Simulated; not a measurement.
# NiN2, PBE: a self-consistent calculation at fixed positions

Program: an electronic-structure code (development build), plane waves with its own PAW datasets. The cell is a known structure type with other elements put in, at an estimated volume. It was generated, and needn't be a real material.

## Input

Lengths are in Å, energies in eV and positions fractional. Keys for the starting density, mixing and convergence are left out.

```yaml
crystal:
  lattice:
    - [1.289674, 2.233779, 0.0]
    - [-1.289674, 2.233779, 0.0]
    - [0.0, 0.0, 4.309555]
  atoms:
    - { symbol: Ni, position: [0.0, 0.0, 0.0] }
    - { symbol: "N", position: [0.33333, 0.33334, 0.25] }
    - { symbol: "N", position: [0.66667, 0.66666, 0.75] }
kpoints:
  mp_grid: { grid: [8, 8, 4], shift: [0.0, 0.0, 0.0] }
magnetization:
  spin_polarized: false
scf:
  occupations: { method: gaussian, width: 0.187 }
  lower_state_search: "off"
hamiltonian:
  pseudopotentials: { kind: paw }
  xc: pbe
basis:
  ecutwfc: 420
```

## Result

- Free energy: -6602.5131 eV per cell, -2200.8377 eV per atom (its zero depends on the PAW datasets)
- Energy extrapolated to zero smearing: -6602.4965 eV per cell
- Valence electrons: 28
- k-points at the start of the run: 35
- Spin: not polarised

Electrons near each atom are the smooth valence density's integral over a sphere (radii in Å: Ni 1.38, N 1.02). The spheres may overlap, only waves up to 11 Å⁻¹ are summed, and the values aren't ionic charges.

| Atom | Electrons |
|---|---|
| Ni 1 | 19.92 |
| N 2 | 4.78 |
| N 3 | 4.78 |

Long-wave Fourier components of the smooth valence density, as its integral over the cell times exp(-iG·r), in electrons:

| h k l | d, Å | Re | Im |
|---|---|---|---|
| 0 0 1 | 4.310 | 15.3 | 0.00 |
| 0 1 0 | 2.234 | 8.94 | 0.00 |
| 1 0 0 | 2.234 | 8.94 | 0.00 |
| 1 1 0 | 2.234 | 8.94 | 0.00 |
| 0 0 2 | 2.155 | 6.59 | 0.00 |
| 0 1 1 | 1.983 | 6.90 | 0.00 |
| 0 1 -1 | 1.983 | 13.7 | 0.00 |
| 1 0 1 | 1.983 | 6.90 | 0.00 |
| 1 0 -1 | 1.983 | 13.7 | 0.00 |
| 1 1 1 | 1.983 | 13.7 | 0.00 |
| 1 1 -1 | 1.983 | 6.90 | 0.00 |
| 0 1 2 | 1.551 | 9.19 | 0.00 |
| 0 1 -2 | 1.551 | 9.19 | 0.00 |
| 1 0 2 | 1.551 | 9.19 | 0.00 |

This state isn't known to be the ground state.
